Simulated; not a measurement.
# Ru4Al8, PBE: a self-consistent calculation at fixed positions

Program: an electronic-structure code (development build), plane waves with its own PAW datasets. The cell is a known structure type with other elements put in, then strained and with its atoms displaced. It was generated, and needn't be a real material.

## Input

Lengths are in Å, energies in eV and positions fractional. Keys for the starting density, mixing and convergence are left out.

```yaml
crystal:
  lattice:
    - [5.362074, -0.025603, 0.073904]
    - [-0.025603, 5.190022, 0.062199]
    - [0.073904, 0.062199, 5.308465]
  atoms:
    - { symbol: Ru, position: [0.004237, 0.972658, 0.013122] }
    - { symbol: Ru, position: [0.500954, 0.00663, 0.510686] }
    - { symbol: Ru, position: [0.483536, 0.495308, 0.00941] }
    - { symbol: Ru, position: [0.002024, 0.51309, 0.517276] }
    - { symbol: Al, position: [0.370033, 0.368223, 0.374887] }
    - { symbol: Al, position: [0.132514, 0.629062, 0.878555] }
    - { symbol: Al, position: [0.871459, 0.125163, 0.639739] }
    - { symbol: Al, position: [0.630603, 0.880899, 0.135795] }
    - { symbol: Al, position: [0.623926, 0.63563, 0.609308] }
    - { symbol: Al, position: [0.863235, 0.375897, 0.138418] }
    - { symbol: Al, position: [0.113251, 0.87382, 0.367584] }
    - { symbol: Al, position: [0.361207, 0.133746, 0.874406] }
kpoints:
  mp_grid: { grid: [4, 4, 4], shift: [0.0, 0.5, 0.5] }
magnetization:
  spin_polarized: false
scf:
  occupations: { method: fermi_dirac }
  lower_state_search: "off"
hamiltonian:
  pseudopotentials: { kind: paw }
  xc: pbe
basis:
  ecutwfc: 420
```

## Result

- Free energy: -27798.7356 eV per cell, -2316.5613 eV per atom (its zero depends on the PAW datasets)
- Energy extrapolated to zero smearing: -27798.6778 eV per cell
- Valence electrons: 88
- k-points at the start of the run: 32
- Spin: not polarised

Electrons near each atom are the smooth valence density's integral over a sphere (radii in Å: Ru 1.40, Al 1.40). The spheres may overlap, only waves up to 11 Å⁻¹ are summed, and the values aren't ionic charges.

| Atom | Electrons |
|---|---|
| Ru 1 | 16.44 |
| Ru 2 | 16.34 |
| Ru 3 | 16.29 |
| Ru 4 | 16.33 |
| Al 5 | 3.58 |
| Al 6 | 3.80 |
| Al 7 | 3.22 |
| Al 8 | 3.31 |
| Al 9 | 3.38 |
| Al 10 | 2.95 |
| Al 11 | 3.72 |
| Al 12 | 3.50 |

Long-wave Fourier components of the smooth valence density, as its integral over the cell times exp(-iG·r), in electrons:

| h k l | d, Å | Re | Im |
|---|---|---|---|
| 1 0 0 | 5.360 | 0.17 | -1.81 |
| 0 0 1 | 5.306 | -0.07 | 0.15 |
| 0 1 0 | 5.189 | -0.02 | 2.41 |
| 1 0 1 | 3.825 | 0.32 | -1.42 |
| 0 1 1 | 3.755 | -0.03 | 0.40 |
| 1 -1 0 | 3.747 | -0.01 | -2.66 |
| 1 0 -1 | 3.719 | 0.10 | -1.86 |
| 1 1 0 | 3.709 | -0.14 | 5.06 |
| 0 1 -1 | 3.666 | -0.34 | 1.70 |
| 1 1 1 | 3.093 | 38.7 | -1.70 |
| 1 -1 1 | 3.064 | 38.1 | -3.47 |
| 1 -1 -1 | 3.058 | 38.2 | 2.93 |
| 1 1 -1 | 2.989 | 37.5 | 4.50 |
| 2 0 0 | 2.680 | 34.7 | 0.98 |

This state isn't known to be the ground state.
